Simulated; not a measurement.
# Dy2O4Cu2, a composed functional: a self-consistent calculation at fixed positions

Program: an electronic-structure code (development build), plane waves with its own PAW datasets. The cell is a known structure type with other elements put in, then strained and with its atoms displaced. It was generated, and needn't be a real material.

## Input

Lengths are in Å, energies in eV and positions fractional. Keys for the starting density, mixing and convergence are left out.

```yaml
crystal:
  lattice:
    - [1.841983, 3.059199, 0.007518]
    - [-1.754811, 3.00887, 0.045771]
    - [-0.123268, 0.099141, 11.42428]
  atoms:
    - { symbol: Dy, position: [0.993019, 0.005338, 0.001091] }
    - { symbol: Dy, position: [0.99096, 0.021457, 0.499804] }
    - { symbol: O, position: [0.310639, 0.365842, 0.095077] }
    - { symbol: O, position: [0.662235, 0.696994, 0.591824] }
    - { symbol: O, position: [0.351994, 0.323931, 0.41442] }
    - { symbol: O, position: [0.65568, 0.679412, 0.904543] }
    - { symbol: Cu, position: [0.34781, 0.326232, 0.243514] }
    - { symbol: Cu, position: [0.686354, 0.666514, 0.748122] }
kpoints:
  mp_grid: { grid: [6, 6, 2], shift: [0.0, 0.5, 0.0] }
magnetization:
  spin_polarized: false
scf:
  occupations: { method: fermi_dirac }
  lower_state_search: standard
hamiltonian:
  pseudopotentials: { kind: paw }
  xc: { exchange: r2scan, correlation: pbe }
basis:
  ecutwfc: 500
```

## Result

- Free energy: -36768.4154 eV per cell, -4596.0519 eV per atom (its zero depends on the PAW datasets)
- Energy extrapolated to zero smearing: -36768.1803 eV per cell
- Valence electrons: 102
- k-points at the start of the run: 36
- Spin: not polarised

Electrons near each atom are the smooth valence density's integral over a sphere (radii in Å: Dy 1.40, O 0.95, Cu 1.40). The spheres may overlap, only waves up to 11 Å⁻¹ are summed, and the values aren't ionic charges.

| Atom | Electrons |
|---|---|
| Dy 1 | 17.87 |
| Dy 2 | 17.92 |
| O 3 | 5.85 |
| O 4 | 5.79 |
| O 5 | 5.76 |
| O 6 | 5.78 |
| Cu 7 | 19.13 |
| Cu 8 | 19.17 |

Long-wave Fourier components of the smooth valence density, as its integral over the cell times exp(-iG·r), in electrons:

| h k l | d, Å | Re | Im |
|---|---|---|---|
| 0 0 1 | 11.421 | 0.26 | 0.08 |
| 0 0 2 | 5.710 | 8.33 | -2.20 |
| 0 0 3 | 3.807 | -2.65 | -0.53 |
| 1 0 0 | 3.132 | 1.95 | 2.61 |
| 0 1 0 | 3.054 | 2.63 | -1.51 |
| 1 1 0 | 3.033 | 0.44 | 1.17 |
| 1 0 -1 | 3.028 | 34.5 | -3.53 |
| 1 0 1 | 3.013 | -33.2 | 0.93 |
| 0 1 1 | 2.971 | -35.1 | 1.21 |
| 1 1 1 | 2.944 | 33.1 | -1.50 |
| 0 1 -1 | 2.931 | 32.5 | 0.90 |
| 1 1 -1 | 2.918 | -32.0 | 4.18 |
| 0 0 4 | 2.855 | 40.9 | 3.13 |
| 1 0 -2 | 2.758 | 34.8 | -0.31 |

This state isn't known to be the ground state.
